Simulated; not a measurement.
# O8P2K4, revPBE: a self-consistent calculation at fixed positions

Program: an electronic-structure code (development build), plane waves with its own PAW datasets. The cell is a known structure type with other elements put in, at an estimated volume. It was generated, and needn't be a real material.

## Input

Lengths are in Å, energies in eV and positions fractional. Keys for the starting density, mixing and convergence are left out.

```yaml
crystal:
  lattice:
    - [0.0, 6.144495, 0.0]
    - [6.235077, -3.072247, 0.0]
    - [3.330749, 0.0, -6.841173]
  atoms:
    - { symbol: O, position: [0.336, 0.672, 0.623] }
    - { symbol: O, position: [0.664, 0.328, 0.377] }
    - { symbol: P, position: [0.1755, 0.351, 0.7725] }
    - { symbol: P, position: [0.8245, 0.649, 0.2275] }
    - { symbol: O, position: [0.084, 0.168, 0.649] }
    - { symbol: O, position: [0.916, 0.832, 0.351] }
    - { symbol: O, position: [0.38, 0.282, 0.926] }
    - { symbol: O, position: [0.098, 0.718, 0.074] }
    - { symbol: O, position: [0.62, 0.718, 0.074] }
    - { symbol: O, position: [0.902, 0.282, 0.926] }
    - { symbol: K, position: [0.846, 0.692, 0.741] }
    - { symbol: K, position: [0.154, 0.308, 0.259] }
    - { symbol: K, position: [0.51, 0.02, 0.765] }
    - { symbol: K, position: [0.49, 0.98, 0.235] }
kpoints:
  mp_grid: { grid: [4, 3, 3], shift: [0.0, 0.5, 0.0] }
magnetization:
  spin_polarized: false
scf:
  occupations: { method: fermi_dirac }
  lower_state_search: "off"
hamiltonian:
  pseudopotentials: { kind: paw }
  xc: revpbe
basis:
  ecutwfc: 420
```

## Result

- Free energy: -12231.2147 eV per cell, -873.6582 eV per atom (its zero depends on the PAW datasets)
- Energy extrapolated to zero smearing: -12230.9906 eV per cell
- Valence electrons: 94
- k-points at the start of the run: 19
- Spin: not polarised

Electrons near each atom are the smooth valence density's integral over a sphere (radii in Å: O 0.95, P 1.39, K 1.40). The spheres may overlap, only waves up to 11 Å⁻¹ are summed, and the values aren't ionic charges.

| Atom | Electrons |
|---|---|
| O 1 | 5.52 |
| O 2 | 5.52 |
| P 3 | 5.76 |
| P 4 | 5.76 |
| O 5 | 5.57 |
| O 6 | 5.57 |
| O 7 | 5.53 |
| O 8 | 5.53 |
| O 9 | 5.53 |
| O 10 | 5.53 |
| K 11 | 7.84 |
| K 12 | 7.84 |
| K 13 | 7.84 |
| K 14 | 7.84 |

Long-wave Fourier components of the smooth valence density, as its integral over the cell times exp(-iG·r), in electrons:

| h k l | d, Å | Re | Im |
|---|---|---|---|
| 0 0 1 | 6.841 | 7.24 | 0.00 |
| 0 1 1 | 5.739 | 2.14 | 0.00 |
| 0 1 0 | 5.606 | 0.94 | 0.00 |
| 1 0 0 | 5.388 | 1.72 | 0.00 |
| 1 -1 0 | 5.388 | 1.72 | 0.00 |
| 1 0 1 | 4.746 | 2.54 | 0.00 |
| 1 -1 -1 | 4.746 | 2.54 | 0.00 |
| 1 0 -1 | 3.857 | -5.85 | 0.00 |
| 1 -1 1 | 3.857 | -5.85 | 0.00 |
| 0 1 2 | 3.736 | 9.83 | 0.00 |
| 0 1 -1 | 3.627 | -5.46 | 0.00 |
| 1 1 1 | 3.426 | -5.85 | 0.00 |
| 1 -2 -1 | 3.426 | -5.85 | 0.00 |
| 0 0 2 | 3.421 | -17.1 | 0.00 |

This state isn't known to be the ground state.
